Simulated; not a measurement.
# Be2As4, r2SCAN: a self-consistent calculation at fixed positions

Program: an electronic-structure code (development build), plane waves with its own PAW datasets. The cell is a known structure type with other elements put in, at an estimated volume. It was generated, and needn't be a real material.

## Input

Lengths are in Å, energies in eV and positions fractional. Keys for the starting density, mixing and convergence are left out.

```yaml
crystal:
  lattice:
    - [3.645415, 0.0, 0.0]
    - [0.0, 3.645415, 0.0]
    - [0.0, 0.0, 7.547772]
  atoms:
    - { symbol: Be, position: [0.0, 0.5, 0.281] }
    - { symbol: Be, position: [0.5, 0.0, 0.719] }
    - { symbol: As, position: [0.0, 0.0, 0.0] }
    - { symbol: As, position: [0.5, 0.5, 0.0] }
    - { symbol: As, position: [0.0, 0.5, 0.639] }
    - { symbol: As, position: [0.5, 0.0, 0.361] }
kpoints:
  mp_grid: { grid: [5, 5, 3], shift: [0.5, 0.5, 0.0] }
magnetization:
  spin_polarized: false
scf:
  occupations: { method: fermi_dirac }
  lower_state_search: "off"
hamiltonian:
  pseudopotentials: { kind: paw }
  xc: r2scan
basis:
  ecutwfc: 500
```

## Result

- Free energy: -19640.9168 eV per cell, -3273.4861 eV per atom (its zero depends on the PAW datasets)
- Energy extrapolated to zero smearing: -19640.8335 eV per cell
- Valence electrons: 64
- k-points at the start of the run: 12
- Spin: not polarised

Electrons near each atom are the smooth valence density's integral over a sphere (radii in Å: Be 1.31, As 1.40). The spheres may overlap, only waves up to 11 Å⁻¹ are summed, and the values aren't ionic charges.

| Atom | Electrons |
|---|---|
| Be 1 | 1.47 |
| Be 2 | 1.47 |
| As 3 | 14.13 |
| As 4 | 14.13 |
| As 5 | 13.84 |
| As 6 | 13.84 |

Long-wave Fourier components of the smooth valence density, as its integral over the cell times exp(-iG·r), in electrons:

| h k l | d, Å | Re | Im |
|---|---|---|---|
| 0 0 1 | 7.548 | 9.25 | 0.00 |
| 0 0 2 | 3.774 | 17.3 | 0.00 |
| 0 1 1 | 3.283 | 0.00 | -15.1 |
| 0 1 -1 | 3.283 | 0.00 | 15.1 |
| 1 0 1 | 3.283 | 0.00 | 15.1 |
| 1 0 -1 | 3.283 | 0.00 | -15.1 |
| 0 1 2 | 2.622 | 0.00 | 17.7 |
| 0 1 -2 | 2.622 | 0.00 | -17.7 |
| 1 0 2 | 2.622 | 0.00 | -17.7 |
| 1 0 -2 | 2.622 | 0.00 | 17.7 |
| 1 1 0 | 2.578 | -0.31 | 0.00 |
| 1 -1 0 | 2.578 | -0.31 | 0.00 |
| 0 0 3 | 2.516 | 33.2 | 0.00 |
| 1 1 1 | 2.439 | 28.3 | 0.00 |

This state isn't known to be the ground state.
